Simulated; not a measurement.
# SBr2, PBE: a self-consistent calculation at fixed positions

Program: an electronic-structure code (development build), plane waves with its own PAW datasets. The system is an isolated atom, molecule or cluster in a periodic box.

## Input

Lengths are in Å, energies in eV and positions fractional. Keys for the starting density, mixing and convergence are left out.

```yaml
crystal:
  lattice:
    - [10.890612, 0.0, 0.0]
    - [0.0, 10.890612, 0.0]
    - [0.0, 0.0, 10.890612]
  atoms:
    - { symbol: S, position: [0.5, 0.5, 0.5] }
    - { symbol: Br, position: [0.669860258, 0.5, 0.617837245] }
    - { symbol: Br, position: [0.330139742, 0.5, 0.617837245] }
kpoints:
  mp_grid: { grid: [1, 1, 1], shift: [0.0, 0.0, 0.0] }
magnetization:
  spin_polarized: false
scf:
  occupations: { method: methfessel_paxton, width: 0.0285 }
  lower_state_search: "off"
hamiltonian:
  pseudopotentials: { kind: paw }
  xc: pbe
basis:
  ecutwfc: 420
```

## Result

- Free energy: -6468.0251 eV per cell, -2156.0084 eV per atom (its zero depends on the PAW datasets)
- Energy extrapolated to zero smearing: -6468.0251 eV per cell
- Valence electrons: 20
- k-points at the start of the run: 1
- Spin: not polarised

Electrons near each atom are the smooth valence density's integral over a sphere (radii in Å: S 1.32, Br 1.40). The spheres may overlap, only waves up to 11 Å⁻¹ are summed, and the values aren't ionic charges.

| Atom | Electrons |
|---|---|
| S 1 | 5.17 |
| Br 2 | 6.01 |
| Br 3 | 6.01 |

Long-wave Fourier components of the smooth valence density, as its integral over the cell times exp(-iG·r), in electrons:

| h k l | d, Å | Re | Im |
|---|---|---|---|
| 0 0 1 | 10.891 | -15.3 | 8.80 |
| 0 1 0 | 10.891 | -18.6 | 0.00 |
| 1 0 0 | 10.891 | -12.0 | 0.00 |
| 0 1 1 | 7.701 | 14.2 | -8.17 |
| 0 1 -1 | 7.701 | 14.2 | 8.17 |
| 1 0 1 | 7.701 | 9.58 | -4.04 |
| 1 0 -1 | 7.701 | 9.58 | 4.04 |
| 1 1 0 | 7.701 | 11.1 | 0.00 |
| 1 -1 0 | 7.701 | 11.1 | 0.00 |
| 1 1 1 | 6.288 | -8.91 | 3.76 |
| 1 1 -1 | 6.288 | -8.91 | -3.76 |
| 1 -1 1 | 6.288 | -8.91 | 3.76 |
| 1 -1 -1 | 6.288 | -8.91 | -3.76 |
| 0 0 2 | 5.445 | 5.62 | -10.5 |

This state isn't known to be the ground state.
